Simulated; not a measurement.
# Cs2LiAlF6, r2SCAN: a self-consistent calculation at fixed positions

Program: an electronic-structure code (development build), plane waves with its own PAW datasets. The cell is a known structure type with other elements put in, at an estimated volume. It was generated, and needn't be a real material. It carries a charge of -1 e.

## Input

Lengths are in Å, energies in eV and positions fractional. Keys for the starting density, mixing and convergence are left out.

```yaml
crystal:
  lattice:
    - [0.0, 4.056888, 4.056888]
    - [4.056888, 0.0, 4.056888]
    - [4.056888, 4.056888, 0.0]
  atoms:
    - { symbol: Cs, position: [0.25, 0.25, 0.25] }
    - { symbol: Cs, position: [0.75, 0.75, 0.75] }
    - { symbol: Li, position: [0.5, 0.5, 0.5] }
    - { symbol: Al, position: [0.0, 0.0, 0.0] }
    - { symbol: F, position: [0.7689, 0.2311, 0.2311] }
    - { symbol: F, position: [0.2311, 0.7689, 0.2311] }
    - { symbol: F, position: [0.2311, 0.7689, 0.7689] }
    - { symbol: F, position: [0.7689, 0.2311, 0.7689] }
    - { symbol: F, position: [0.2311, 0.2311, 0.7689] }
    - { symbol: F, position: [0.7689, 0.7689, 0.2311] }
kpoints:
  mp_grid: { grid: [4, 4, 4], shift: [0.0, 0.0, 0.0] }
magnetization:
  spin_polarized: false
scf:
  occupations: { method: fermi_dirac }
  lower_state_search: "off"
hamiltonian:
  pseudopotentials: { kind: paw }
  xc: r2scan
total_charge: -1
basis:
  ecutwfc: 500
```

## Result

- Free energy: -16978.5416 eV per cell, -1697.8542 eV per atom (its zero depends on the PAW datasets)
- Energy extrapolated to zero smearing: -16978.5032 eV per cell
- Valence electrons: 67
- k-points at the start of the run: 8
- Spin: not polarised

Electrons near each atom are the smooth valence density's integral over a sphere (radii in Å: Cs 1.40, Li 1.40, Al 1.40, F 0.96). The spheres may overlap, only waves up to 11 Å⁻¹ are summed, and the values aren't ionic charges.

| Atom | Electrons |
|---|---|
| Cs 1 | 6.87 |
| Cs 2 | 6.87 |
| Li 3 | 2.83 |
| Al 4 | 3.85 |
| F 5 | 6.81 |
| F 6 | 6.81 |
| F 7 | 6.81 |
| F 8 | 6.81 |
| F 9 | 6.81 |
| F 10 | 6.81 |

Long-wave Fourier components of the smooth valence density, as the integral over the cell of the density times exp(-iG·r), in electrons:

| h k l | d, Å | Re | Im |
|---|---|---|---|
| 0 0 1 | 4.684 | 3.64 | 0.00 |
| 0 1 0 | 4.684 | 3.64 | 0.00 |
| 1 0 0 | 4.684 | 3.64 | 0.00 |
| 1 1 1 | 4.684 | 3.64 | 0.00 |
| 0 1 1 | 4.057 | 6.16 | 0.00 |
| 1 0 1 | 4.057 | 6.16 | 0.00 |
| 1 1 0 | 4.057 | 6.16 | 0.00 |
| 0 1 -1 | 2.869 | -2.69 | 0.00 |
| 1 0 -1 | 2.869 | -2.69 | 0.00 |
| 1 1 2 | 2.869 | -2.69 | 0.00 |
| 1 2 1 | 2.869 | -2.69 | 0.00 |
| 1 -1 0 | 2.869 | -2.69 | 0.00 |
| 2 1 1 | 2.869 | -2.69 | 0.00 |
| 0 1 2 | 2.446 | -2.64 | 0.00 |

This state isn't known to be the ground state.
